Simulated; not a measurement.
# Rb2BiSbO6, r2SCAN: a self-consistent calculation at fixed positions

Program: an electronic-structure code (development build), plane waves with its own PAW datasets. The cell is a known structure type with other elements put in, at an estimated volume. It was generated, and needn't be a real material.

## Input

Lengths are in Å, energies in eV and positions fractional. Keys for the starting density, mixing and convergence are left out.

```yaml
crystal:
  lattice:
    - [0.0, 6.240747, 0.0]
    - [3.129218, -3.120373, 4.411063]
    - [3.162492, 3.120373, -4.411063]
  atoms:
    - { symbol: Rb, position: [0.2484, 0.7509, 0.2541] }
    - { symbol: Rb, position: [0.7516, 0.2491, 0.7459] }
    - { symbol: Bi, position: [0.0, 0.0, 0.0] }
    - { symbol: Sb, position: [0.5, 0.5, 0.5] }
    - { symbol: O, position: [0.2685, 0.3197, 0.7827] }
    - { symbol: O, position: [0.7315, 0.6803, 0.2173] }
    - { symbol: O, position: [0.23882, 0.24252, 0.29688] }
    - { symbol: O, position: [0.29318, 0.75748, 0.70312] }
    - { symbol: O, position: [0.76118, 0.75748, 0.70312] }
    - { symbol: O, position: [0.70682, 0.24252, 0.29688] }
kpoints:
  mp_grid: { grid: [4, 4, 4], shift: [0.0, 0.5, 0.5] }
magnetization:
  spin_polarized: false
scf:
  occupations: { method: fermi_dirac, width: 0.0974 }
  lower_state_search: "off"
hamiltonian:
  pseudopotentials: { kind: paw }
  xc: r2scan
basis:
  ecutwfc: 500
```

## Result

- Free energy: -28874.2735 eV per cell, -2887.4273 eV per atom (its zero depends on the PAW datasets)
- Energy extrapolated to zero smearing: -28874.1497 eV per cell
- Valence electrons: 84
- k-points at the start of the run: 22
- Spin: not polarised

Electrons near each atom are the smooth valence density's integral over a sphere (radii in Å: Rb 1.40, Bi 1.40, Sb 1.40, O 0.95). The spheres may overlap, only waves up to 11 Å⁻¹ are summed, and the values aren't ionic charges.

| Atom | Electrons |
|---|---|
| Rb 1 | 7.49 |
| Rb 2 | 7.49 |
| Bi 3 | 12.42 |
| Sb 4 | 13.32 |
| O 5 | 5.57 |
| O 6 | 5.57 |
| O 7 | 5.57 |
| O 8 | 5.57 |
| O 9 | 5.57 |
| O 10 | 5.57 |

Long-wave Fourier components of the smooth valence density, as its integral over the cell times exp(-iG·r), in electrons:

| h k l | d, Å | Re | Im |
|---|---|---|---|
| 0 0 1 | 5.132 | -4.97 | 0.00 |
| 0 1 0 | 5.113 | -4.03 | 0.00 |
| 1 0 0 | 5.095 | -3.79 | 0.00 |
| 1 -1 1 | 5.095 | -3.79 | 0.00 |
| 1 -1 0 | 4.431 | 19.8 | 0.00 |
| 1 0 1 | 4.431 | 19.8 | 0.00 |
| 0 1 -1 | 4.411 | 19.1 | 0.00 |
| 0 1 1 | 3.146 | 15.3 | 0.00 |
| 1 0 -1 | 3.130 | 17.4 | 0.00 |
| 1 -1 2 | 3.130 | 17.4 | 0.00 |
| 1 -2 1 | 3.122 | 17.5 | 0.00 |
| 1 1 0 | 3.122 | 17.5 | 0.00 |
| 2 -1 1 | 3.120 | 16.8 | 0.00 |
| 1 -1 -1 | 2.679 | 4.99 | 0.00 |

This state isn't known to be the ground state.
